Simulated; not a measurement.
# Cu2Bi4S8Na2, RPBE: a self-consistent calculation at fixed positions

Program: an electronic-structure code (development build), plane waves with its own PAW datasets. The cell is a known structure type with other elements put in, at an estimated volume. It was generated, and needn't be a real material.

## Input

Lengths are in Å, energies in eV and positions fractional. Keys for the starting density, mixing and convergence are left out.

```yaml
crystal:
  lattice:
    - [3.86864518, 0.0, 0.0]
    - [1.93432259, -6.61376639, 0.0]
    - [0.0, 0.0, -13.69726818]
  atoms:
    - { symbol: Cu, position: [0.1484, 0.7032, 0.5202] }
    - { symbol: Cu, position: [0.8516, 0.2968, 0.0202] }
    - { symbol: Bi, position: [0.38567, 0.22866, 0.82351] }
    - { symbol: Bi, position: [0.61433, 0.77134, 0.32351] }
    - { symbol: S, position: [0.2556, 0.4888, 0.368] }
    - { symbol: S, position: [0.7444, 0.5112, 0.868] }
    - { symbol: S, position: [0.2681, 0.4638, 0.637] }
    - { symbol: S, position: [0.7319, 0.5362, 0.137] }
    - { symbol: Bi, position: [0.65449, 0.69102, 0.70689] }
    - { symbol: Bi, position: [0.34551, 0.30898, 0.20689] }
    - { symbol: S, position: [0.0168, 0.9664, 0.7745] }
    - { symbol: S, position: [0.9832, 0.0336, 0.2745] }
    - { symbol: Na, position: [0.1122, 0.7756, 0.9955] }
    - { symbol: Na, position: [0.8878, 0.2244, 0.4955] }
    - { symbol: S, position: [0.4318, 0.1364, 0.0001] }
    - { symbol: S, position: [0.5682, 0.8636, 0.5001] }
kpoints:
  mp_grid: { grid: [5, 3, 2], shift: [0.5, 0.5, 0.0] }
magnetization:
  spin_polarized: false
scf:
  occupations: { method: fermi_dirac }
  lower_state_search: "off"
hamiltonian:
  pseudopotentials: { kind: paw }
  xc: rpbe
basis:
  ecutwfc: 420
```

## Result

- Free energy: -73137.5072 eV per cell, -4571.0942 eV per atom (its zero depends on the PAW datasets)
- Energy extrapolated to zero smearing: -73137.5068 eV per cell
- Valence electrons: 164
- k-points at the start of the run: 16
- Spin: not polarised

Electrons near each atom are the smooth valence density's integral over a sphere (radii in Å: Cu 1.40, Bi 1.40, S 1.32, Na 1.40). The spheres may overlap, only waves up to 11 Å⁻¹ are summed, and the values aren't ionic charges.

| Atom | Electrons |
|---|---|
| Cu 1 | 18.91 |
| Cu 2 | 18.91 |
| Bi 3 | 12.77 |
| Bi 4 | 12.77 |
| S 5 | 5.45 |
| S 6 | 5.45 |
| S 7 | 5.45 |
| S 8 | 5.45 |
| Bi 9 | 12.80 |
| Bi 10 | 12.80 |
| S 11 | 5.38 |
| S 12 | 5.38 |
| Na 13 | 8.14 |
| Na 14 | 8.14 |
| S 15 | 5.55 |
| S 16 | 5.55 |

Long-wave Fourier components of the smooth valence density, as its integral over the cell times exp(-iG·r), in electrons:

| h k l | d, Å | Re | Im |
|---|---|---|---|
| 0 0 2 | 6.849 | 11.5 | 2.43 |
| 0 1 0 | 6.614 | -16.9 | 0.00 |
| 0 1 1 | 5.956 | -5.87 | -39.8 |
| 0 1 -1 | 5.956 | 5.87 | -39.8 |
| 0 1 2 | 4.758 | -2.26 | 11.5 |
| 0 1 -2 | 4.758 | -2.26 | -11.5 |
| 0 1 3 | 3.757 | -1.96 | 9.58 |
| 0 1 -3 | 3.757 | 1.96 | 9.58 |
| 1 0 0 | 3.713 | 4.27 | 0.00 |
| 1 1 0 | 3.713 | 4.27 | 0.00 |
| 1 0 1 | 3.584 | 0.52 | 12.3 |
| 1 0 -1 | 3.584 | -0.52 | 12.3 |
| 1 1 1 | 3.584 | -0.51 | -12.3 |
| 1 1 -1 | 3.584 | 0.51 | -12.3 |

This state isn't known to be the ground state.
